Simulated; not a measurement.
# Ge2Te2Zr2, PBE with spin-orbit coupling: a self-consistent calculation at fixed positions

Program: an electronic-structure code (development build), plane waves with its own PAW datasets. The cell matches entry 1527645 of the Crystallography Open Database, at 0.967 times its volume per atom.

## Input

Lengths are in Å, energies in eV and positions fractional. Keys for the starting density, mixing and convergence are left out.

```yaml
crystal:
  lattice:
    - [3.82257166, 0.0, 0.0]
    - [0.0, 3.82257166, 0.0]
    - [0.0, 0.0, 8.50240395]
  atoms:
    - { symbol: Ge, position: [0.0, 0.0, 0.0] }
    - { symbol: Ge, position: [0.5, 0.5, 0.0] }
    - { symbol: Te, position: [0.0, 0.5, 0.628] }
    - { symbol: Te, position: [0.5, 0.0, 0.372] }
    - { symbol: Zr, position: [0.0, 0.5, 0.249] }
    - { symbol: Zr, position: [0.5, 0.0, 0.751] }
kpoints:
  mp_grid: { grid: [5, 5, 2], shift: [0.5, 0.5, 0.5] }
magnetization:
  noncollinear: true
  spin_orbit: true
scf:
  occupations: { method: methfessel_paxton, width: 0.075 }
hamiltonian:
  pseudopotentials: { kind: paw_fr }
  xc: pbe
basis:
  ecutwfc: 420
```

## Result

- Free energy: -30929.4253 eV per cell, -5154.9042 eV per atom (its zero depends on the PAW datasets)
- Energy extrapolated to zero smearing: -30929.4254 eV per cell
- Valence electrons: 84
- k-points at the start of the run: 6
- Spin: spinor wavefunctions, with every site's spin moment under 0.01 μB

Electrons near each atom are the smooth valence density's integral over a sphere (radii in Å: Ge 1.40, Te 1.40, Zr 1.40). The spheres may overlap, only waves up to 11 Å⁻¹ are summed, and the values aren't ionic charges.

| Atom | Electrons |
|---|---|
| Ge 1 | 13.12 |
| Ge 2 | 13.12 |
| Te 3 | 14.32 |
| Te 4 | 14.32 |
| Zr 5 | 10.10 |
| Zr 6 | 10.10 |

Long-wave Fourier components of the smooth valence density, as its integral over the cell times exp(-iG·r), in electrons:

| h k l | d, Å | Re | Im |
|---|---|---|---|
| 0 0 1 | 8.502 | 6.11 | 0.00 |
| 0 0 2 | 4.251 | 5.57 | 0.00 |
| 0 1 1 | 3.486 | 0.00 | -1.40 |
| 0 1 -1 | 3.486 | 0.00 | 1.40 |
| 1 0 1 | 3.486 | 0.00 | 1.40 |
| 1 0 -1 | 3.486 | 0.00 | -1.40 |
| 0 1 2 | 2.842 | 0.00 | 18.1 |
| 0 1 -2 | 2.842 | 0.00 | -18.1 |
| 1 0 2 | 2.842 | 0.00 | -18.1 |
| 1 0 -2 | 2.842 | 0.00 | 18.1 |
| 0 0 3 | 2.834 | 31.6 | 0.00 |
| 1 1 0 | 2.703 | -9.21 | 0.00 |
| 1 -1 0 | 2.703 | -9.21 | 0.00 |
| 1 1 1 | 2.576 | 28.8 | 0.00 |

This state isn't known to be the ground state.
